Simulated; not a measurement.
# Ba2Re4, PBE with spin-orbit coupling: a self-consistent calculation at fixed positions

Program: an electronic-structure code (development build), plane waves with its own PAW datasets. The cell is a known structure type with other elements put in, at an estimated volume. It was generated, and needn't be a real material.

## Input

Lengths are in Å, energies in eV and positions fractional. Keys for the starting density, mixing and convergence are left out.

```yaml
crystal:
  lattice:
    - [0.0, 4.214406, 4.214406]
    - [4.214406, 0.0, 4.214406]
    - [4.214406, 4.214406, 0.0]
  atoms:
    - { symbol: Ba, position: [0.125, 0.125, 0.125] }
    - { symbol: Ba, position: [0.875, 0.875, 0.875] }
    - { symbol: Re, position: [0.5, 0.5, 0.5], spin: 2, spin_axis: [0.70711, 0.70711, 0.0] }
    - { symbol: Re, position: [0.0, 0.5, 0.5], spin: 2, spin_axis: [0.70711, 0.70711, 0.0] }
    - { symbol: Re, position: [0.5, 0.5, 0.0], spin: 2, spin_axis: [0.70711, 0.70711, 0.0] }
    - { symbol: Re, position: [0.5, 0.0, 0.5], spin: 2, spin_axis: [0.70711, 0.70711, 0.0] }
kpoints:
  mp_grid: { grid: [4, 4, 4], shift: [0.0, 0.0, 0.0] }
magnetization:
  noncollinear: true
  spin_orbit: true
scf:
  occupations: { method: fermi_dirac }
hamiltonian:
  pseudopotentials: { kind: paw_fr }
  xc: pbe
basis:
  ecutwfc: 420
```

## Result

- Free energy: -55482.0826 eV per cell, -9247.0138 eV per atom (its zero depends on the PAW datasets)
- Energy extrapolated to zero smearing: -55481.9609 eV per cell
- Valence electrons: 80
- k-points at the start of the run: 18
- Spin: spinor wavefunctions, with every site's spin moment under 0.01 μB

Electrons near each atom are the smooth valence density's integral over a sphere (radii in Å: Ba 1.40, Re 1.40). The spheres may overlap, only waves up to 11 Å⁻¹ are summed, and the values aren't ionic charges.

| Atom | Electrons |
|---|---|
| Ba 1 | 7.48 |
| Ba 2 | 7.48 |
| Re 3 | 13.26 |
| Re 4 | 13.26 |
| Re 5 | 13.26 |
| Re 6 | 13.26 |

Long-wave Fourier components of the smooth valence density, as its integral over the cell times exp(-iG·r), in electrons:

| h k l | d, Å | Re | Im |
|---|---|---|---|
| 0 0 1 | 4.866 | -14.4 | 0.00 |
| 0 1 0 | 4.866 | -14.4 | 0.00 |
| 1 0 0 | 4.866 | -14.4 | 0.00 |
| 1 1 1 | 4.866 | 14.4 | 0.00 |
| 0 1 -1 | 2.980 | 6.70 | 0.00 |
| 1 0 -1 | 2.980 | 6.70 | 0.00 |
| 1 1 2 | 2.980 | -6.70 | 0.00 |
| 1 -1 0 | 2.980 | 6.70 | 0.00 |
| 1 2 1 | 2.980 | -6.70 | 0.00 |
| 2 1 1 | 2.980 | -6.70 | 0.00 |
| 0 1 2 | 2.541 | -16.6 | 0.00 |
| 0 2 1 | 2.541 | -16.6 | 0.00 |
| 1 0 2 | 2.541 | -16.6 | 0.00 |
| 1 1 -1 | 2.541 | 16.6 | 0.00 |

This state isn't known to be the ground state.
